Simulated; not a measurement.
# Ho4In6, PBE: a self-consistent calculation at fixed positions

Program: an electronic-structure code (development build), plane waves with its own PAW datasets. The cell is a known structure type with other elements put in, then strained and with its atoms displaced. It was generated, and needn't be a real material.

## Input

Lengths are in Å, energies in eV and positions fractional. Keys for the starting density, mixing and convergence are left out.

```yaml
crystal:
  lattice:
    - [7.552665, 0.000344, -0.008057]
    - [0.000344, 7.616648, -0.006193]
    - [-0.004619, -0.003551, 4.348189]
  atoms:
    - { symbol: Ho, position: [0.173876, 0.68452, 0.469975] }
    - { symbol: Ho, position: [0.332653, 0.182194, 0.474672] }
    - { symbol: Ho, position: [0.829863, 0.311602, 0.502468] }
    - { symbol: Ho, position: [0.674611, 0.813364, 0.516607] }
    - { symbol: In, position: [0.003094, 0.972011, 0.021752] }
    - { symbol: In, position: [0.504734, 0.473501, 0.000724] }
    - { symbol: In, position: [0.35346, 0.895792, 0.944221] }
    - { symbol: In, position: [0.124667, 0.386939, 0.998941] }
    - { symbol: In, position: [0.596797, 0.126858, 0.017742] }
    - { symbol: In, position: [0.879741, 0.631225, 0.008479] }
kpoints:
  mp_grid: { grid: [3, 3, 4], shift: [0.5, 0.0, 0.5] }
magnetization:
  spin_polarized: false
scf:
  occupations: { method: fermi_dirac }
  lower_state_search: "off"
hamiltonian:
  pseudopotentials: { kind: paw }
  xc: pbe
basis:
  ecutwfc: 420
```

## Result

- Free energy: -78857.3847 eV per cell, -7885.7385 eV per atom (its zero depends on the PAW datasets)
- Energy extrapolated to zero smearing: -78855.9822 eV per cell
- Valence electrons: 162
- k-points at the start of the run: 18
- Spin: not polarised

Electrons near each atom are the smooth valence density's integral over a sphere (radii in Å: Ho 1.40, In 1.40). The spheres may overlap, only waves up to 11 Å⁻¹ are summed, and the values aren't ionic charges.

| Atom | Electrons |
|---|---|
| Ho 1 | 18.99 |
| Ho 2 | 19.02 |
| Ho 3 | 18.92 |
| Ho 4 | 18.94 |
| In 5 | 11.53 |
| In 6 | 11.50 |
| In 7 | 11.79 |
| In 8 | 11.71 |
| In 9 | 11.80 |
| In 10 | 11.77 |

Long-wave Fourier components of the smooth valence density, as its integral over the cell times exp(-iG·r), in electrons:

| h k l | d, Å | Re | Im |
|---|---|---|---|
| 0 1 0 | 7.617 | 1.09 | -0.15 |
| 1 0 0 | 7.553 | -0.09 | -2.58 |
| 1 1 0 | 5.363 | -15.1 | 4.87 |
| 1 -1 0 | 5.363 | -14.2 | -9.05 |
| 0 0 1 | 4.348 | -7.88 | -3.34 |
| 0 2 0 | 3.808 | -23.0 | 4.57 |
| 0 1 -1 | 3.779 | 2.45 | -1.88 |
| 2 0 0 | 3.776 | -14.9 | 0.52 |
| 0 1 1 | 3.773 | -3.31 | 1.23 |
| 1 0 -1 | 3.772 | 3.54 | 1.10 |
| 1 0 1 | 3.765 | -2.45 | -5.51 |
| 1 2 0 | 3.401 | -15.4 | -1.54 |
| 1 -2 0 | 3.400 | 13.5 | -6.80 |
| 2 1 0 | 3.383 | 22.4 | -2.10 |

This state isn't known to be the ground state.
